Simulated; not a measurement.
# LuSr2Cu2S6, a composed functional: a self-consistent calculation at fixed positions

Program: an electronic-structure code (development build), plane waves with its own PAW datasets. The cell is a crystal's, with a point defect. It was generated, and needn't be a real material.

## Input

Lengths are in Å, energies in eV and positions fractional. Keys for the starting density, mixing and convergence are left out.

```yaml
crystal:
  lattice:
    - [3.65126, 0.06312, -0.138339]
    - [1.721127, -6.47771, 0.130326]
    - [0.354444, 0.308727, -9.734818]
  atoms:
    - { symbol: Lu, position: [0.028885, 0.004514, 0.478683] }
    - { symbol: Sr, position: [0.719664, 0.499608, 0.74648] }
    - { symbol: Sr, position: [0.283563, 0.49529, 0.222783] }
    - { symbol: Cu, position: [0.471257, 0.035893, 0.751084] }
    - { symbol: Cu, position: [0.451685, 0.966127, 0.264333] }
    - { symbol: S, position: [0.423436, 0.261498, 0.931517] }
    - { symbol: S, position: [0.6403, 0.75522, 0.448801] }
    - { symbol: S, position: [0.582109, 0.737863, 0.098021] }
    - { symbol: S, position: [0.414135, 0.269064, 0.557059] }
    - { symbol: S, position: [0.063019, 0.846689, 0.73656] }
    - { symbol: S, position: [0.921769, 0.188607, 0.259754] }
kpoints:
  mp_grid: { grid: [5, 3, 2], shift: [0.0, 0.5, 0.0] }
magnetization:
  spin_polarized: false
scf:
  occupations: { method: fermi_dirac }
  lower_state_search: "off"
hamiltonian:
  pseudopotentials: { kind: paw }
  xc: { exchange: { pbe: 0.39, rpbe: 0.61 }, correlation: vwn5 }
basis:
  ecutwfc: 420
```

## Result

- Free energy: -40864.2417 eV per cell, -3714.9311 eV per atom (its zero depends on the PAW datasets)
- Energy extrapolated to zero smearing: -40864.0971 eV per cell
- Valence electrons: 119
- k-points at the start of the run: 16
- Spin: not polarised

Electrons near each atom are the smooth valence density's integral over a sphere (radii in Å: Lu 1.40, Sr 1.40, Cu 1.40, S 1.32). The spheres may overlap, only waves up to 11 Å⁻¹ are summed, and the values aren't ionic charges.

| Atom | Electrons |
|---|---|
| Lu 1 | 23.32 |
| Sr 2 | 8.09 |
| Sr 3 | 8.24 |
| Cu 4 | 18.88 |
| Cu 5 | 19.08 |
| S 6 | 5.26 |
| S 7 | 5.60 |
| S 8 | 5.45 |
| S 9 | 5.54 |
| S 10 | 5.55 |
| S 11 | 5.61 |

Long-wave Fourier components of the smooth valence density, as its integral over the cell times exp(-iG·r), in electrons:

| h k l | d, Å | Re | Im |
|---|---|---|---|
| 0 0 1 | 9.701 | -25.4 | -3.72 |
| 0 1 0 | 6.497 | 44.7 | -1.64 |
| 0 1 -1 | 5.556 | -31.6 | 1.91 |
| 0 1 1 | 5.254 | -17.5 | -2.55 |
| 0 0 2 | 4.851 | -24.1 | 4.85 |
| 0 1 -2 | 4.005 | -6.50 | -11.6 |
| 0 1 2 | 3.779 | -2.34 | 9.98 |
| 1 0 0 | 3.535 | -18.7 | -9.57 |
| 1 1 0 | 3.481 | -9.87 | -10.1 |
| 1 0 1 | 3.418 | -24.5 | -0.82 |
| 1 1 1 | 3.333 | -22.2 | 1.34 |
| 0 2 0 | 3.249 | 40.0 | 0.67 |
| 0 0 3 | 3.234 | -16.9 | -7.99 |
| 1 0 -1 | 3.232 | -10.4 | 4.43 |

This state isn't known to be the ground state.
